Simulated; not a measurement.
# O2NaAu, a composed functional with spin-orbit coupling: a self-consistent calculation at fixed positions

Program: an electronic-structure code (development build), plane waves with its own PAW datasets. The cell is a known structure type with other elements put in, at an estimated volume. It was generated, and needn't be a real material.

## Input

Lengths are in Å, energies in eV and positions fractional. Keys for the starting density, mixing and convergence are left out.

```yaml
crystal:
  lattice:
    - [3.270628, 0.0, 0.0]
    - [0.0, 5.336096, 0.0]
    - [0.0, 0.0, 2.741489]
  atoms:
    - { symbol: O, position: [0.0, 0.247, 0.5] }
    - { symbol: O, position: [0.0, 0.753, 0.5] }
    - { symbol: Na, position: [0.5, 0.5, 0.0] }
    - { symbol: Au, position: [0.0, 0.0, 0.0] }
kpoints:
  mp_grid: { grid: [3, 2, 4], shift: [0, 0, 0] }
magnetization:
  noncollinear: true
  spin_orbit: true
scf:
  occupations: { method: cold, width: 0.2047 }
hamiltonian:
  pseudopotentials: { kind: paw_fr }
  xc:
    exchange: pbe
    correlation: pbe
    exx: [{ coeff: 0.284, omega: 0.587 }, { coeff: 0.095 }]
basis:
  ecutwfc: 420
```

## Result

The hybrid ran on the mesh above. Its free energy and density were then corrected to a 6×4×7 mesh, by adding the change that a PBE run showed between the two meshes.

- Free energy: -15779.5394 eV per cell, -3944.8848 eV per atom (its zero depends on the PAW datasets)
- Valence electrons: 40
- k-points at the start of the run: 12
- Spin: spinor wavefunctions, with every site's spin moment under 0.01 μB

Electrons near each atom are the smooth valence density's integral over a sphere (radii in Å: O 0.95, Na 1.40, Au 1.40). The spheres may overlap, only waves up to 11 Å⁻¹ are summed, and the values aren't ionic charges.

| Atom | Electrons |
|---|---|
| O 1 | 5.84 |
| O 2 | 5.84 |
| Na 3 | 8.35 |
| Au 4 | 18.92 |

Long-wave Fourier components of the smooth valence density, as its integral over the cell times exp(-iG·r), in electrons:

| h k l | d, Å | Re | Im |
|---|---|---|---|
| 0 1 0 | 5.336 | 8.19 | 0.00 |
| 1 0 0 | 3.271 | 14.8 | 0.00 |
| 1 1 0 | 2.788 | 17.3 | 0.00 |
| 1 -1 0 | 2.788 | 17.3 | 0.00 |
| 0 0 1 | 2.741 | 8.57 | 0.00 |
| 0 2 0 | 2.668 | 8.47 | 0.00 |
| 0 1 1 | 2.438 | 3.36 | 0.00 |
| 0 1 -1 | 2.438 | 3.36 | 0.00 |
| 1 0 1 | 2.101 | -4.37 | 0.00 |
| 1 0 -1 | 2.101 | -4.37 | 0.00 |
| 1 2 0 | 2.067 | -4.29 | 0.00 |
| 1 -2 0 | 2.067 | -4.29 | 0.00 |
| 1 1 1 | 1.955 | 12.0 | 0.00 |
| 1 1 -1 | 1.955 | 12.0 | 0.00 |

This state isn't known to be the ground state.
